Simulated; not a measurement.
# Pt4Gd4, PBE: a self-consistent calculation at fixed positions

Program: an electronic-structure code (development build), plane waves with its own PAW datasets. The cell is strained, with displaced atoms. It was generated, and needn't be a real material.

## Input

Lengths are in Å, energies in eV and positions fractional. Keys for the starting density, mixing and convergence are left out.

```yaml
crystal:
  lattice:
    - [7.171116, 0.002972, 0.03125]
    - [0.001849, 4.478449, -0.008716]
    - [0.024314, -0.010898, 5.689026]
  atoms:
    - { symbol: Pt, position: [0.046394, 0.243865, 0.66883] }
    - { symbol: Pt, position: [0.455041, 0.743847, 0.150076] }
    - { symbol: Pt, position: [0.529948, 0.255746, 0.856837] }
    - { symbol: Pt, position: [0.96153, 0.760529, 0.357077] }
    - { symbol: Gd, position: [0.199146, 0.237499, 0.166131] }
    - { symbol: Gd, position: [0.304541, 0.722594, 0.645986] }
    - { symbol: Gd, position: [0.680516, 0.250779, 0.369318] }
    - { symbol: Gd, position: [0.809733, 0.747028, 0.865671] }
kpoints:
  mp_grid: { grid: [3, 4, 3], shift: [0.5, 0.0, 0.0] }
magnetization:
  spin_polarized: false
scf:
  occupations: { method: fermi_dirac }
  lower_state_search: "off"
hamiltonian:
  pseudopotentials: { kind: paw }
  xc: pbe
basis:
  ecutwfc: 420
```

## Result

- Free energy: -87401.7329 eV per cell, -10925.2166 eV per atom (its zero depends on the PAW datasets)
- Energy extrapolated to zero smearing: -87400.0280 eV per cell
- Valence electrons: 144
- k-points at the start of the run: 19
- Spin: not polarised

Electrons near each atom are the smooth valence density's integral over a sphere (radii in Å: Pt 1.40, Gd 1.40). The spheres may overlap, only waves up to 11 Å⁻¹ are summed, and the values aren't ionic charges.

| Atom | Electrons |
|---|---|
| Pt 1 | 17.01 |
| Pt 2 | 17.05 |
| Pt 3 | 17.03 |
| Pt 4 | 17.00 |
| Gd 5 | 15.92 |
| Gd 6 | 15.92 |
| Gd 7 | 15.86 |
| Gd 8 | 15.87 |

Long-wave Fourier components of the smooth valence density, as the integral over the cell of the density times exp(-iG·r), in electrons:

| h k l | d, Å | Re | Im |
|---|---|---|---|
| 1 0 0 | 7.171 | -1.48 | -3.19 |
| 0 0 1 | 5.689 | -0.32 | 0.17 |
| 0 1 0 | 4.478 | -1.17 | -0.18 |
| 1 0 1 | 4.476 | -20.3 | 2.32 |
| 1 0 -1 | 4.438 | -19.2 | -1.30 |
| 1 1 0 | 3.800 | 1.91 | 3.18 |
| 1 -1 0 | 3.797 | 4.56 | -1.32 |
| 2 0 0 | 3.586 | 8.38 | 0.45 |
| 0 1 -1 | 3.526 | -2.94 | 3.57 |
| 0 1 1 | 3.512 | 3.50 | -1.94 |
| 1 -1 1 | 3.170 | 15.7 | -1.16 |
| 1 1 1 | 3.162 | -19.8 | -2.16 |
| 1 1 -1 | 3.158 | -18.2 | -3.13 |
| 1 -1 -1 | 3.147 | 20.5 | -0.02 |

This state isn't known to be the ground state. Spin polarisation was switched off, and a magnetic state may lie much lower.
